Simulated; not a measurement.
# Hf4Cd2Se4, r2SCAN: a self-consistent calculation at fixed positions

Program: an electronic-structure code (development build), plane waves with its own PAW datasets. The cell is a known structure type with other elements put in, then strained and with its atoms displaced. It was generated, and needn't be a real material.

## Input

Lengths are in Å, energies in eV and positions fractional. Keys for the starting density, mixing and convergence are left out.

```yaml
crystal:
  lattice:
    - [4.198678, 0.135667, -0.04717]
    - [1.841426, -7.750578, 0.340598]
    - [0.080512, 0.326976, -7.705717]
  atoms:
    - { symbol: Hf, position: [0.32843, 0.393773, 0.432314] }
    - { symbol: Hf, position: [0.744893, 0.614231, 0.900389] }
    - { symbol: Hf, position: [0.463984, 0.089709, 0.737319] }
    - { symbol: Hf, position: [0.4818, 0.959515, 0.226482] }
    - { symbol: Cd, position: [0.113748, 0.823172, 0.567712] }
    - { symbol: Cd, position: [0.892482, 0.206672, 0.084652] }
    - { symbol: Se, position: [0.084412, 0.848651, 0.925388] }
    - { symbol: Se, position: [0.952896, 0.120896, 0.410407] }
    - { symbol: Se, position: [0.304078, 0.389118, 0.96963] }
    - { symbol: Se, position: [0.667173, 0.656724, 0.515176] }
kpoints:
  mp_grid: { grid: [5, 3, 3], shift: [0.5, 0.0, 0.0] }
magnetization:
  spin_polarized: false
scf:
  occupations: { method: cold, width: 0.0861 }
  lower_state_search: "off"
hamiltonian:
  pseudopotentials: { kind: paw }
  xc: r2scan
basis:
  ecutwfc: 500
```

## Result

- Free energy: -101378.9894 eV per cell, -10137.8989 eV per atom (its zero depends on the PAW datasets)
- Energy extrapolated to zero smearing: -101378.9915 eV per cell
- Valence electrons: 208
- k-points at the start of the run: 23
- Spin: not polarised

Electrons near each atom are the smooth valence density's integral over a sphere (radii in Å: Hf 1.40, Cd 1.40, Se 1.40). The spheres may overlap, only waves up to 11 Å⁻¹ are summed, and the values aren't ionic charges.

| Atom | Electrons |
|---|---|
| Hf 1 | 23.65 |
| Hf 2 | 23.76 |
| Hf 3 | 23.66 |
| Hf 4 | 23.75 |
| Cd 5 | 18.99 |
| Cd 6 | 18.84 |
| Se 7 | 15.13 |
| Se 8 | 15.15 |
| Se 9 | 15.13 |
| Se 10 | 15.20 |

Long-wave Fourier components of the smooth valence density, as its integral over the cell times exp(-iG·r), in electrons:

| h k l | d, Å | Re | Im |
|---|---|---|---|
| 0 1 0 | 7.784 | 19.7 | -2.47 |
| 0 0 1 | 7.681 | -1.14 | 5.62 |
| 0 1 -1 | 5.725 | 18.6 | 4.70 |
| 0 1 1 | 5.242 | -24.3 | -13.1 |
| 1 0 0 | 4.114 | -13.6 | -8.77 |
| 1 1 0 | 3.984 | -14.2 | 0.66 |
| 0 2 0 | 3.892 | 4.33 | -4.41 |
| 0 0 2 | 3.841 | 34.9 | 23.0 |
| 1 0 1 | 3.689 | 6.42 | 17.9 |
| 0 2 -1 | 3.602 | -23.8 | 3.94 |
| 0 1 -2 | 3.571 | -47.4 | 38.6 |
| 1 0 -1 | 3.567 | 9.23 | 18.2 |
| 1 1 -1 | 3.545 | 1.56 | -4.02 |
| 1 1 1 | 3.528 | -17.8 | -21.0 |

This state isn't known to be the ground state.
